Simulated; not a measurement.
# TaSe2Cr, PBE: a self-consistent calculation at fixed positions

Program: an electronic-structure code (development build), plane waves with its own PAW datasets. The cell is a known structure type with other elements put in, then strained and with its atoms displaced. It was generated, and needn't be a real material.

## Input

Lengths are in Å, energies in eV and positions fractional. Keys for the starting density, mixing and convergence are left out.

```yaml
crystal:
  lattice:
    - [3.136678, -0.008143, 0.006645]
    - [-1.575391, 2.717486, -0.003056]
    - [0.01806, 0.000837, 8.537375]
  atoms:
    - { symbol: Ta, position: [0.345485, 0.677893, 0.498913] }
    - { symbol: Se, position: [0.004911, 0.001049, 0.304861] }
    - { symbol: Se, position: [0.01035, 0.017229, 0.681482] }
    - { symbol: Cr, position: [0.963611, 0.986668, 0.004585] }
kpoints:
  mp_grid: { grid: [7, 7, 2], shift: [0.5, 0.5, 0.0] }
magnetization:
  spin_polarized: false
scf:
  occupations: { method: fermi_dirac }
  lower_state_search: "off"
hamiltonian:
  pseudopotentials: { kind: paw }
  xc: pbe
basis:
  ecutwfc: 420
```

## Result

- Free energy: -24246.3927 eV per cell, -6061.5982 eV per atom (its zero depends on the PAW datasets)
- Energy extrapolated to zero smearing: -24246.3114 eV per cell
- Valence electrons: 59
- k-points at the start of the run: 50
- Spin: not polarised

Electrons near each atom are the smooth valence density's integral over a sphere (radii in Å: Ta 1.40, Se 1.40, Cr 1.40). The spheres may overlap, only waves up to 11 Å⁻¹ are summed, and the values aren't ionic charges.

| Atom | Electrons |
|---|---|
| Ta 1 | 11.97 |
| Se 2 | 15.53 |
| Se 3 | 15.64 |
| Cr 4 | 12.81 |

Long-wave Fourier components of the smooth valence density, as its integral over the cell times exp(-iG·r), in electrons:

| h k l | d, Å | Re | Im |
|---|---|---|---|
| 0 0 1 | 8.537 | -10.1 | -0.95 |
| 0 0 2 | 4.269 | 1.81 | -2.13 |
| 0 0 3 | 2.846 | 22.0 | 1.56 |
| 1 -1 0 | 2.722 | 26.0 | 6.56 |
| 0 1 0 | 2.713 | 26.3 | 4.83 |
| 1 0 0 | 2.710 | 25.4 | -3.87 |
| 1 -1 1 | 2.596 | 3.02 | -4.22 |
| 1 -1 -1 | 2.591 | 4.10 | -3.11 |
| 0 1 1 | 2.586 | 4.25 | -4.35 |
| 0 1 -1 | 2.586 | 2.35 | -3.16 |
| 1 0 1 | 2.585 | 4.12 | 6.20 |
| 1 0 -1 | 2.580 | 3.46 | 7.27 |
| 1 -1 2 | 2.299 | -6.95 | 3.32 |
| 1 0 2 | 2.292 | -7.92 | -2.93 |

This state isn't known to be the ground state.
